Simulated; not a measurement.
# AgTb, r2SCAN: a self-consistent calculation at fixed positions

Program: an electronic-structure code (development build), plane waves with its own PAW datasets. The cell is a known structure type with other elements put in, at an estimated volume. It was generated, and needn't be a real material.

## Input

Lengths are in Å, energies in eV and positions fractional. Keys for the starting density, mixing and convergence are left out.

```yaml
crystal:
  lattice:
    - [3.597446, 0.0, 0.0]
    - [0.0, 3.597446, 0.0]
    - [0.0, 0.0, 3.640112]
  atoms:
    - { symbol: Ag, position: [0.0, 0.0, 0.0] }
    - { symbol: Tb, position: [0.5, 0.5, 0.5] }
kpoints:
  mp_grid: { grid: [5, 5, 5], shift: [0.5, 0.5, 0.0] }
magnetization:
  spin_polarized: false
scf:
  occupations: { method: fermi_dirac, width: 0.0325 }
  lower_state_search: standard
hamiltonian:
  pseudopotentials: { kind: paw }
  xc: r2scan
basis:
  ecutwfc: 500
```

## Result

- Free energy: -17555.8520 eV per cell, -8777.9260 eV per atom (its zero depends on the PAW datasets)
- Energy extrapolated to zero smearing: -17555.8403 eV per cell
- Valence electrons: 38
- k-points at the start of the run: 63 (the crystal's symmetry wasn't imposed)
- Spin: not polarised

Electrons near each atom are the smooth valence density's integral over a sphere (radii in Å: Ag 1.40, Tb 1.40). The spheres may overlap, only waves up to 11 Å⁻¹ are summed, and the values aren't ionic charges.

| Atom | Electrons |
|---|---|
| Ag 1 | 18.19 |
| Tb 2 | 16.78 |

Long-wave Fourier components of the smooth valence density, as the integral over the cell of the density times exp(-iG·r), in electrons:

| h k l | d, Å | Re | Im |
|---|---|---|---|
| 0 0 1 | 3.640 | 1.11 | 0.00 |
| 0 1 0 | 3.597 | 1.14 | 0.00 |
| 1 0 0 | 3.597 | 1.13 | 0.00 |
| 0 1 1 | 2.559 | 21.2 | 0.00 |
| 0 1 -1 | 2.559 | 21.2 | 0.00 |
| 1 0 1 | 2.559 | 21.2 | 0.00 |
| 1 0 -1 | 2.559 | 21.2 | 0.00 |
| 1 1 0 | 2.544 | 21.1 | 0.00 |
| 1 -1 0 | 2.544 | 21.1 | 0.00 |
| 1 1 1 | 2.085 | 0.50 | 0.00 |
| 1 1 -1 | 2.085 | 0.50 | 0.00 |
| 1 -1 1 | 2.085 | 0.50 | 0.00 |
| 1 -1 -1 | 2.085 | 0.50 | 0.00 |
| 0 0 2 | 1.820 | 13.9 | 0.00 |

This state isn't known to be the ground state. Spin polarisation was switched off, and a magnetic state may lie much lower.
